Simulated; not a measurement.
# Cr2O2Br2, a composed functional: a self-consistent calculation at fixed positions

Program: an electronic-structure code (development build), plane waves with its own PAW datasets. The cell is strained, with displaced atoms. It was generated, and needn't be a real material.

## Input

Lengths are in Å, energies in eV and positions fractional. Keys for the starting density, mixing and convergence are left out.

```yaml
crystal:
  lattice:
    - [3.737282, 0.013479, 0.027999]
    - [0.011277, 3.120218, -0.017775]
    - [0.060593, -0.045977, 8.072519]
  atoms:
    - { symbol: Cr, position: [0.215152, 0.219855, 0.116585] }
    - { symbol: Cr, position: [0.639817, 0.733552, 0.879754] }
    - { symbol: O, position: [0.222087, 0.771576, 0.947152] }
    - { symbol: O, position: [0.722965, 0.191644, 0.045606] }
    - { symbol: Br, position: [0.230052, 0.713127, 0.315869] }
    - { symbol: Br, position: [0.730884, 0.279483, 0.691676] }
kpoints:
  mp_grid: { grid: [5, 6, 3], shift: [0.0, 0.0, 0.5] }
magnetization:
  spin_polarized: false
scf:
  occupations: { method: gaussian, width: 0.1238 }
  lower_state_search: "off"
hamiltonian:
  pseudopotentials: { kind: paw }
  xc:
    exchange: { pbe: { weight: 1.0, kappa: 0.552, mu: 0.1449 } }
    correlation: lyp
basis:
  ecutwfc: 420
```

## Result

- Free energy: -13304.0273 eV per cell, -2217.3379 eV per atom (its zero depends on the PAW datasets)
- Energy extrapolated to zero smearing: -13304.0040 eV per cell
- Valence electrons: 54
- k-points at the start of the run: 46
- Spin: not polarised

Electrons near each atom are the smooth valence density's integral over a sphere (radii in Å: Cr 1.40, O 0.95, Br 1.40). The spheres may overlap, only waves up to 11 Å⁻¹ are summed, and the values aren't ionic charges.

| Atom | Electrons |
|---|---|
| Cr 1 | 14.30 |
| Cr 2 | 14.99 |
| O 3 | 5.83 |
| O 4 | 5.72 |
| Br 5 | 6.35 |
| Br 6 | 6.45 |

Long-wave Fourier components of the smooth valence density, as its integral over the cell times exp(-iG·r), in electrons:

| h k l | d, Å | Re | Im |
|---|---|---|---|
| 0 0 1 | 8.071 | 25.5 | 0.55 |
| 0 0 2 | 4.036 | 3.92 | 0.69 |
| 1 0 0 | 3.737 | -4.43 | -2.13 |
| 1 0 1 | 3.411 | -18.5 | -7.64 |
| 1 0 -1 | 3.372 | 12.3 | 4.77 |
| 0 1 0 | 3.120 | 1.80 | 0.36 |
| 0 1 -1 | 2.921 | 13.1 | 1.97 |
| 0 1 1 | 2.899 | -6.87 | -1.95 |
| 1 0 2 | 2.763 | -7.43 | -6.74 |
| 1 0 -2 | 2.722 | 7.24 | 5.85 |
| 0 0 3 | 2.691 | -1.70 | -0.35 |
| 0 1 -2 | 2.482 | 25.1 | 2.63 |
| 0 1 2 | 2.455 | -20.3 | -3.08 |
| 1 1 0 | 2.404 | -2.60 | -6.36 |

This state isn't known to be the ground state.
